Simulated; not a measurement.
# Mn2Ca4O8, a composed functional: a self-consistent calculation at fixed positions

Program: an electronic-structure code (development build), plane waves with its own PAW datasets. The cell is a known structure type with other elements put in, at an estimated volume. It was generated, and needn't be a real material.

## Input

Lengths are in Å, energies in eV and positions fractional. Keys for the starting density, mixing and convergence are left out.

```yaml
crystal:
  lattice:
    - [0.0, 4.646887, 4.646887]
    - [4.646887, 0.0, 4.646887]
    - [4.646887, 4.646887, 0.0]
  atoms:
    - { symbol: Mn, position: [0.0, 0.0, 0.0] }
    - { symbol: Mn, position: [0.25, 0.25, 0.25] }
    - { symbol: Ca, position: [0.625, 0.625, 0.625] }
    - { symbol: Ca, position: [0.125, 0.625, 0.625] }
    - { symbol: Ca, position: [0.625, 0.625, 0.125] }
    - { symbol: Ca, position: [0.625, 0.125, 0.625] }
    - { symbol: O, position: [0.3863, 0.3863, 0.3863] }
    - { symbol: O, position: [0.4089, 0.8637, 0.8637] }
    - { symbol: O, position: [0.3863, 0.3863, 0.8411] }
    - { symbol: O, position: [0.8637, 0.4089, 0.8637] }
    - { symbol: O, position: [0.8411, 0.3863, 0.3863] }
    - { symbol: O, position: [0.8637, 0.8637, 0.8637] }
    - { symbol: O, position: [0.3863, 0.8411, 0.3863] }
    - { symbol: O, position: [0.8637, 0.8637, 0.4089] }
kpoints:
  mp_grid: { grid: [4, 4, 4], shift: [0.0, 0.0, 0.0] }
magnetization:
  spin_polarized: false
scf:
  occupations: { method: fermi_dirac }
  lower_state_search: "off"
hamiltonian:
  pseudopotentials: { kind: paw }
  xc: { exchange: b88, correlation: pbe }
total_charge: -2
basis:
  ecutwfc: 420
```

## Result

- Free energy: -19635.1602 eV per cell, -1402.5114 eV per atom (its zero depends on the PAW datasets)
- Energy extrapolated to zero smearing: -19634.8608 eV per cell
- Valence electrons: 120
- k-points at the start of the run: 8
- Spin: not polarised

Electrons near each atom are the smooth valence density's integral over a sphere (radii in Å: Mn 1.40, Ca 1.40, O 0.95). The spheres may overlap, only waves up to 11 Å⁻¹ are summed, and the values aren't ionic charges.

| Atom | Electrons |
|---|---|
| Mn 1 | 14.00 |
| Mn 2 | 14.00 |
| Ca 3 | 9.05 |
| Ca 4 | 9.05 |
| Ca 5 | 9.05 |
| Ca 6 | 9.05 |
| O 7 | 5.65 |
| O 8 | 5.65 |
| O 9 | 5.65 |
| O 10 | 5.65 |
| O 11 | 5.65 |
| O 12 | 5.65 |
| O 13 | 5.65 |
| O 14 | 5.65 |

Long-wave Fourier components of the smooth valence density, as its integral over the cell times exp(-iG·r), in electrons:

| h k l | d, Å | Re | Im |
|---|---|---|---|
| 0 0 1 | 5.366 | -1.74 | 1.74 |
| 0 1 0 | 5.366 | -1.74 | 1.74 |
| 1 0 0 | 5.366 | -1.74 | 1.74 |
| 1 1 1 | 5.366 | -1.74 | -1.74 |
| 1 2 1 | 3.286 | 22.3 | 0.00 |
| 2 1 1 | 3.286 | 22.3 | 0.00 |
| 0 1 -1 | 3.286 | 22.3 | 0.00 |
| 1 0 -1 | 3.286 | 22.3 | 0.00 |
| 1 1 2 | 3.286 | 22.3 | 0.00 |
| 1 -1 0 | 3.286 | 22.3 | 0.00 |
| 0 1 2 | 2.802 | 16.7 | 16.7 |
| 0 2 1 | 2.802 | 16.7 | 16.7 |
| 1 0 2 | 2.802 | 16.7 | 16.7 |
| 1 1 -1 | 2.802 | 16.7 | -16.7 |

This state isn't known to be the ground state.
